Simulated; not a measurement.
# Al4Ni4Sc4, a composed functional: a self-consistent calculation at fixed positions

Program: an electronic-structure code (development build), plane waves with its own PAW datasets. The cell is a known structure type with other elements put in, at an estimated volume. It was generated, and needn't be a real material.

## Input

Lengths are in Å, energies in eV and positions fractional. Keys for the starting density, mixing and convergence are left out.

```yaml
crystal:
  lattice:
    - [6.16275093, 0.0, 0.0]
    - [0.0, 4.03067212, 0.0]
    - [0.0, 0.0, 7.01018745]
  atoms:
    - { symbol: Al, position: [0.2161, 0.25, 0.592] }
    - { symbol: Al, position: [0.2839, 0.75, 0.092] }
    - { symbol: Al, position: [0.7161, 0.25, 0.908] }
    - { symbol: Al, position: [0.7839, 0.75, 0.408] }
    - { symbol: Ni, position: [0.802, 0.25, 0.569] }
    - { symbol: Ni, position: [0.698, 0.75, 0.069] }
    - { symbol: Ni, position: [0.302, 0.25, 0.931] }
    - { symbol: Ni, position: [0.198, 0.75, 0.431] }
    - { symbol: Sc, position: [0.538, 0.25, 0.285] }
    - { symbol: Sc, position: [0.962, 0.75, 0.785] }
    - { symbol: Sc, position: [0.038, 0.25, 0.215] }
    - { symbol: Sc, position: [0.462, 0.75, 0.715] }
kpoints:
  mp_grid: { grid: [3, 5, 3], shift: [0.5, 0.5, 0.5] }
magnetization:
  spin_polarized: false
scf:
  occupations: { method: fermi_dirac }
  lower_state_search: "off"
hamiltonian:
  pseudopotentials: { kind: paw }
  xc: { exchange: r2scan, correlation: pbe }
basis:
  ecutwfc: 500
```

## Result

- Free energy: -34107.1483 eV per cell, -2842.2624 eV per atom (its zero depends on the PAW datasets)
- Energy extrapolated to zero smearing: -34107.0218 eV per cell
- Valence electrons: 128
- k-points at the start of the run: 12
- Spin: not polarised

Electrons near each atom are the smooth valence density's integral over a sphere (radii in Å: Al 1.40, Ni 1.38, Sc 1.40). The spheres may overlap, only waves up to 11 Å⁻¹ are summed, and the values aren't ionic charges.

| Atom | Electrons |
|---|---|
| Al 1 | 2.64 |
| Al 2 | 2.64 |
| Al 3 | 2.64 |
| Al 4 | 2.64 |
| Ni 5 | 18.03 |
| Ni 6 | 18.03 |
| Ni 7 | 18.03 |
| Ni 8 | 18.03 |
| Sc 9 | 9.75 |
| Sc 10 | 9.75 |
| Sc 11 | 9.75 |
| Sc 12 | 9.75 |

Long-wave Fourier components of the smooth valence density, as the integral over the cell of the density times exp(-iG·r), in electrons:

| h k l | d, Å | Re | Im |
|---|---|---|---|
| 1 0 1 | 4.628 | -12.5 | 0.00 |
| 1 0 -1 | 4.628 | -12.5 | 0.00 |
| 0 0 2 | 3.505 | 13.4 | 0.00 |
| 0 1 1 | 3.494 | -1.31 | 0.00 |
| 0 1 -1 | 3.494 | 1.31 | 0.00 |
| 2 0 0 | 3.081 | -23.7 | 0.00 |
| 1 0 2 | 3.047 | 35.0 | 0.00 |
| 1 0 -2 | 3.047 | -35.0 | 0.00 |
| 1 1 1 | 3.040 | -46.7 | 0.00 |
| 1 1 -1 | 3.040 | -46.7 | 0.00 |
| 1 -1 1 | 3.040 | 46.7 | 0.00 |
| 1 -1 -1 | 3.040 | 46.7 | 0.00 |
| 2 0 1 | 2.821 | -23.9 | 0.00 |
| 2 0 -1 | 2.821 | 23.9 | 0.00 |

This state isn't known to be the ground state. Spin polarisation was switched off, and a magnetic state may lie much lower.
